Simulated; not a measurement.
# CsCdCl3, a composed functional with spin-orbit coupling: a self-consistent calculation at fixed positions

Program: an electronic-structure code (development build), plane waves with its own PAW datasets. The cell is strained, with displaced atoms. It was generated, and needn't be a real material.

## Input

Lengths are in Å, energies in eV and positions fractional. Keys for the starting density, mixing and convergence are left out.

```yaml
crystal:
  lattice:
    - [5.311774, 0.014569, -0.07255]
    - [0.014569, 5.182838, 0.012541]
    - [-0.07255, 0.012541, 5.165833]
  atoms:
    - { symbol: Cs, position: [0.002372, 0.990985, 0.992293] }
    - { symbol: Cd, position: [0.507384, 0.510851, 0.506289] }
    - { symbol: Cl, position: [0.001036, 0.501713, 0.492318] }
    - { symbol: Cl, position: [0.509449, 0.006941, 0.506148] }
    - { symbol: Cl, position: [0.488287, 0.495041, 0.011355] }
kpoints:
  mp_grid: { grid: [2, 2, 2], shift: [0, 0, 0] }
magnetization:
  noncollinear: true
  spin_orbit: true
scf:
  occupations: { method: methfessel_paxton, width: 0.021 }
hamiltonian:
  pseudopotentials: { kind: paw_fr }
  xc:
    exchange: pbe
    correlation: pbe
    exx: { coeff: 0.423, omega: 0.192 }
basis:
  ecutwfc: 420
```

## Result

The hybrid ran on the mesh above. Its free energy and density were then corrected to a 4×4×4 mesh, by adding the change that a PBE run showed between the two meshes.

- Free energy: -17180.4094 eV per cell, -3436.0819 eV per atom (its zero depends on the PAW datasets)
- Valence electrons: 50
- k-points at the start of the run: 8
- Spin: spinor wavefunctions, with every site's spin moment under 0.01 μB

Electrons near each atom are the smooth valence density's integral over a sphere (radii in Å: Cs 1.40, Cd 1.40, Cl 1.28). The spheres may overlap, only waves up to 11 Å⁻¹ are summed, and the values aren't ionic charges.

| Atom | Electrons |
|---|---|
| Cs 1 | 6.69 |
| Cd 2 | 18.56 |
| Cl 3 | 6.26 |
| Cl 4 | 6.28 |
| Cl 5 | 6.28 |

Long-wave Fourier components of the smooth valence density, as its integral over the cell times exp(-iG·r), in electrons:

| h k l | d, Å | Re | Im |
|---|---|---|---|
| 1 0 0 | 5.310 | -16.7 | 0.59 |
| 0 1 0 | 5.183 | -16.7 | 1.14 |
| 0 0 1 | 5.164 | -16.7 | 0.50 |
| 1 0 -1 | 3.755 | 14.9 | -0.89 |
| 1 1 0 | 3.720 | 14.7 | -0.53 |
| 1 -1 0 | 3.699 | 14.7 | 0.27 |
| 0 1 1 | 3.667 | 14.6 | -0.45 |
| 1 0 1 | 3.652 | 14.5 | -1.78 |
| 0 1 -1 | 3.649 | 14.6 | -1.10 |
| 1 1 -1 | 3.041 | 0.35 | 1.17 |
| 1 -1 -1 | 3.040 | 0.35 | -0.86 |
| 1 1 1 | 2.996 | 0.28 | 2.06 |
| 1 -1 1 | 2.975 | 0.06 | 0.06 |
| 2 0 0 | 2.655 | 23.1 | -1.17 |

This state isn't known to be the ground state.
